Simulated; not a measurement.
# PbMnO3, HSE06: a self-consistent calculation at fixed positions

Program: an electronic-structure code (development build), plane waves with its own PAW datasets. The cell is a known structure type with other elements put in, at an estimated volume. It was generated, and needn't be a real material.

## Input

Lengths are in Å, energies in eV and positions fractional. Keys for the starting density, mixing and convergence are left out.

```yaml
crystal:
  lattice:
    - [3.83093802, 0.0, 0.0]
    - [0.0, 3.83093802, 0.0]
    - [0.0, 0.0, 4.09426044]
  atoms:
    - { symbol: Pb, position: [0.0, 0.0, 0.0] }
    - { symbol: Mn, position: [0.5, 0.5, 0.541], spin: 4.5 }
    - { symbol: O, position: [0.5, 0.5, 0.1148] }
    - { symbol: O, position: [0.5, 0.0, 0.6208] }
    - { symbol: O, position: [0.0, 0.5, 0.6208] }
kpoints:
  mp_grid: { grid: [3, 3, 3], shift: [0, 0, 0] }
magnetization:
  spin_polarized: true
scf:
  occupations: { method: fermi_dirac }
hamiltonian:
  pseudopotentials: { kind: paw }
  xc: hse06
basis:
  ecutwfc: 420
```

## Result

The hybrid ran on the mesh above. Its free energy and density were then corrected to a 5×5×5 mesh, by adding the change that a PBE run showed between the two meshes.

- Free energy: -17508.5506 eV per cell, -3501.7101 eV per atom (its zero depends on the PAW datasets)
- Valence electrons: 47
- k-points at the start of the run: 6
- Spin: collinear
- Total spin moment of the cell: about 3.0 μB

Electrons near each atom are the smooth valence density's integral over a sphere (radii in Å: Pb 1.40, Mn 1.40, O 0.95). The spheres may overlap, only waves up to 11 Å⁻¹ are summed, and the values aren't ionic charges. The spin moments are the program's own, from other spheres that don't overlap.

| Atom | Electrons | Spin moment, μB |
|---|---|---|
| Pb 1 | 11.85 | 0.00 |
| Mn 2 | 15.46 | 2.50 |
| O 3 | 5.70 | 0.05 |
| O 4 | 5.72 | -0.03 |
| O 5 | 5.72 | -0.03 |

Long-wave Fourier components of the smooth valence density, as the integral over the cell of the density times exp(-iG·r), in electrons:

| h k l | d, Å | Re | Im |
|---|---|---|---|
| 0 0 1 | 4.094 | -5.45 | 6.61 |
| 0 1 0 | 3.831 | -7.32 | 0.00 |
| 1 0 0 | 3.831 | -7.32 | 0.00 |
| 0 1 1 | 2.797 | 13.1 | 0.37 |
| 0 1 -1 | 2.797 | 13.1 | -0.37 |
| 1 0 1 | 2.797 | 13.1 | 0.37 |
| 1 0 -1 | 2.797 | 13.1 | -0.37 |
| 1 1 0 | 2.709 | 12.0 | 0.00 |
| 1 -1 0 | 2.709 | 12.0 | 0.00 |
| 1 1 1 | 2.259 | 4.99 | -5.17 |
| 1 1 -1 | 2.259 | 4.99 | 5.17 |
| 1 -1 1 | 2.259 | 4.99 | -5.17 |
| 1 -1 -1 | 2.259 | 4.99 | 5.17 |
| 0 0 2 | 2.047 | 11.8 | -13.2 |

This state isn't known to be the ground state. The atoms' spin moments are those before the correction to the finer mesh.
